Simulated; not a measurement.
# In2Na2, PBEsol with spin-orbit coupling: a self-consistent calculation at fixed positions

Program: an electronic-structure code (development build), plane waves with its own PAW datasets. The cell is strained, with displaced atoms. It was generated, and needn't be a real material.

## Input

Lengths are in Å, energies in eV and positions fractional. Keys for the starting density, mixing and convergence are left out.

```yaml
crystal:
  lattice:
    - [0.036051, 3.544698, 3.588596]
    - [3.708437, 0.041407, 3.58324]
    - [3.741461, 3.572366, 0.008383]
  atoms:
    - { symbol: In, position: [0.978291, 0.059326, 0.95418] }
    - { symbol: In, position: [0.242576, 0.154109, 0.253072] }
    - { symbol: Na, position: [0.489212, 0.524078, 0.487599] }
    - { symbol: Na, position: [0.801736, 0.744076, 0.673458] }
kpoints:
  mp_grid: { grid: [4, 4, 4], shift: [0.0, 0.5, 0.5] }
magnetization:
  noncollinear: true
  spin_orbit: true
scf:
  occupations: { method: gaussian, width: 0.1592 }
hamiltonian:
  pseudopotentials: { kind: paw_fr }
  xc: pbesol
basis:
  ecutwfc: 420
```

## Result

- Free energy: -14006.2054 eV per cell, -3501.5513 eV per atom (its zero depends on the PAW datasets)
- Energy extrapolated to zero smearing: -14006.1984 eV per cell
- Valence electrons: 44
- k-points at the start of the run: 32
- Spin: spinor wavefunctions, with every site's spin moment under 0.01 μB

Electrons near each atom are the smooth valence density's integral over a sphere (radii in Å: In 1.40, Na 1.40). The spheres may overlap, only waves up to 11 Å⁻¹ are summed, and the values aren't ionic charges.

| Atom | Electrons |
|---|---|
| In 1 | 11.50 |
| In 2 | 11.52 |
| Na 3 | 8.40 |
| Na 4 | 8.38 |

Long-wave Fourier components of the smooth valence density, as its integral over the cell times exp(-iG·r), in electrons:

| h k l | d, Å | Re | Im |
|---|---|---|---|
| 1 1 1 | 4.197 | -2.07 | 1.04 |
| 0 0 1 | 4.184 | -1.80 | -0.90 |
| 1 0 0 | 4.143 | 4.88 | -1.71 |
| 0 1 0 | 4.134 | 6.64 | -2.75 |
| 0 1 1 | 3.706 | 2.36 | -9.75 |
| 1 1 0 | 3.582 | 1.80 | -5.85 |
| 1 0 1 | 3.537 | -0.76 | 3.25 |
| 1 1 2 | 2.584 | 22.4 | 10.2 |
| 1 2 1 | 2.577 | 20.4 | 4.49 |
| 1 0 -1 | 2.575 | 23.3 | -5.07 |
| 1 -1 0 | 2.535 | 22.6 | -1.10 |
| 2 1 1 | 2.522 | 23.3 | 4.67 |
| 0 1 -1 | 2.512 | 21.4 | -4.19 |
| 1 2 2 | 2.231 | 1.10 | 2.72 |

This state isn't known to be the ground state.
